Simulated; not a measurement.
# In2Co2Tb, PBE: a self-consistent calculation at fixed positions

Program: an electronic-structure code (development build), plane waves with its own PAW datasets. The cell is a known structure type with other elements put in, at an estimated volume. It was generated, and needn't be a real material.

## Input

Lengths are in Å, energies in eV and positions fractional. Keys for the starting density, mixing and convergence are left out.

```yaml
crystal:
  lattice:
    - [0.0, 4.24454269, 0.0]
    - [4.24454269, 0.0, 0.0]
    - [2.12227085, 2.12227085, -5.297948]
  atoms:
    - { symbol: In, position: [0.38, 0.38, 0.24] }
    - { symbol: In, position: [0.62, 0.62, 0.76] }
    - { symbol: Co, position: [0.75, 0.25, 0.5], spin: 3.0 }
    - { symbol: Co, position: [0.25, 0.75, 0.5], spin: 3.0 }
    - { symbol: Tb, position: [0.0, 0.0, 0.0], spin: 6.0 }
kpoints:
  mp_grid: { grid: [5, 5, 4], shift: [0.5, 0.5, 0.0] }
magnetization:
  spin_polarized: true
scf:
  occupations: { method: fermi_dirac }
hamiltonian:
  pseudopotentials: { kind: paw }
  xc: pbe
basis:
  ecutwfc: 420
```

## Result

- Free energy: -31391.2943 eV per cell, -6278.2589 eV per atom (its zero depends on the PAW datasets)
- Energy extrapolated to zero smearing: -31391.1307 eV per cell
- Valence electrons: 79
- k-points at the start of the run: 51 (the crystal's symmetry wasn't imposed)
- Spin: collinear
- Total spin moment of the cell: about 5.9 μB

Electrons near each atom are the smooth valence density's integral over a sphere (radii in Å: In 1.40, Co 1.39, Tb 1.40). The spheres may overlap, only waves up to 11 Å⁻¹ are summed, and the values aren't ionic charges. The spin moments are the program's own, from other spheres that don't overlap.

| Atom | Electrons | Spin moment, μB |
|---|---|---|
| In 1 | 11.91 | 0.00 |
| In 2 | 11.91 | 0.00 |
| Co 3 | 16.59 | 0.54 |
| Co 4 | 16.59 | -0.53 |
| Tb 5 | 16.67 | 5.84 |

Long-wave Fourier components of the smooth valence density, as its integral over the cell times exp(-iG·r), in electrons:

| h k l | d, Å | Re | Im |
|---|---|---|---|
| 0 0 1 | 5.298 | -13.7 | 0.00 |
| 0 1 0 | 3.940 | 0.24 | 0.00 |
| 1 0 0 | 3.940 | 0.24 | 0.00 |
| 0 1 1 | 3.940 | 0.24 | 0.00 |
| 1 0 1 | 3.940 | 0.24 | 0.00 |
| 1 -1 0 | 3.001 | 1.40 | 0.00 |
| 1 1 1 | 3.001 | 1.39 | 0.00 |
| 0 1 -1 | 2.715 | 19.3 | 0.00 |
| 1 0 -1 | 2.715 | 19.3 | 0.00 |
| 0 1 2 | 2.715 | 19.3 | 0.00 |
| 1 0 2 | 2.715 | 19.3 | 0.00 |
| 0 0 2 | 2.649 | 20.5 | 0.00 |
| 1 1 0 | 2.611 | 34.3 | 0.00 |
| 1 -1 1 | 2.611 | 34.3 | 0.00 |

This state isn't known to be the ground state. An open f shell has many self-consistent states, and a run often ends in a higher one.
